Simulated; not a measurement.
# SrGa4, PBE: a self-consistent calculation at fixed positions

Program: an electronic-structure code (development build), plane waves with its own PAW datasets. The cell is strained, with displaced atoms. It was generated, and needn't be a real material.

## Input

Lengths are in Å, energies in eV and positions fractional. Keys for the starting density, mixing and convergence are left out.

```yaml
crystal:
  lattice:
    - [0.132254, 4.393756, 0.00581]
    - [4.366602, 0.132254, -0.014045]
    - [2.266431, 2.255972, -5.374263]
  atoms:
    - { symbol: Sr, position: [0.008533, 0.003371, 0.981655] }
    - { symbol: Ga, position: [0.386274, 0.390981, 0.230077] }
    - { symbol: Ga, position: [0.615697, 0.61262, 0.77481] }
    - { symbol: Ga, position: [0.749289, 0.250474, 0.483667] }
    - { symbol: Ga, position: [0.222647, 0.733481, 0.509175] }
kpoints:
  mp_grid: { grid: [5, 5, 4], shift: [0.5, 0.5, 0.5] }
magnetization:
  spin_polarized: false
scf:
  occupations: { method: fermi_dirac, width: 0.0402 }
  lower_state_search: "off"
hamiltonian:
  pseudopotentials: { kind: paw }
  xc: pbe
basis:
  ecutwfc: 420
```

## Result

- Free energy: -18678.1625 eV per cell, -3735.6325 eV per atom (its zero depends on the PAW datasets)
- Energy extrapolated to zero smearing: -18678.1591 eV per cell
- Valence electrons: 62
- k-points at the start of the run: 50
- Spin: not polarised

Electrons near each atom are the smooth valence density's integral over a sphere (radii in Å: Sr 1.40, Ga 1.40). The spheres may overlap, only waves up to 11 Å⁻¹ are summed, and the values aren't ionic charges.

| Atom | Electrons |
|---|---|
| Sr 1 | 8.05 |
| Ga 2 | 12.23 |
| Ga 3 | 12.21 |
| Ga 4 | 12.07 |
| Ga 5 | 12.07 |

Long-wave Fourier components of the smooth valence density, as its integral over the cell times exp(-iG·r), in electrons:

| h k l | d, Å | Re | Im |
|---|---|---|---|
| 0 0 1 | 5.370 | -12.1 | 0.31 |
| 1 0 0 | 4.066 | -7.83 | -0.09 |
| 1 0 1 | 4.058 | -9.79 | 0.72 |
| 0 1 1 | 4.050 | -9.96 | 0.96 |
| 0 1 0 | 4.031 | -11.0 | -0.01 |
| 1 1 1 | 3.191 | 5.19 | -3.44 |
| 1 -1 0 | 3.004 | 4.48 | -0.74 |
| 1 0 -1 | 2.778 | 10.8 | -0.81 |
| 0 1 2 | 2.776 | 15.7 | 0.64 |
| 1 0 2 | 2.770 | 12.1 | 0.21 |
| 0 1 -1 | 2.758 | 15.6 | -0.47 |
| 1 1 2 | 2.746 | 23.2 | 3.68 |
| 1 1 0 | 2.740 | 23.7 | 2.01 |
| 0 0 2 | 2.685 | 4.22 | 2.17 |

This state isn't known to be the ground state.
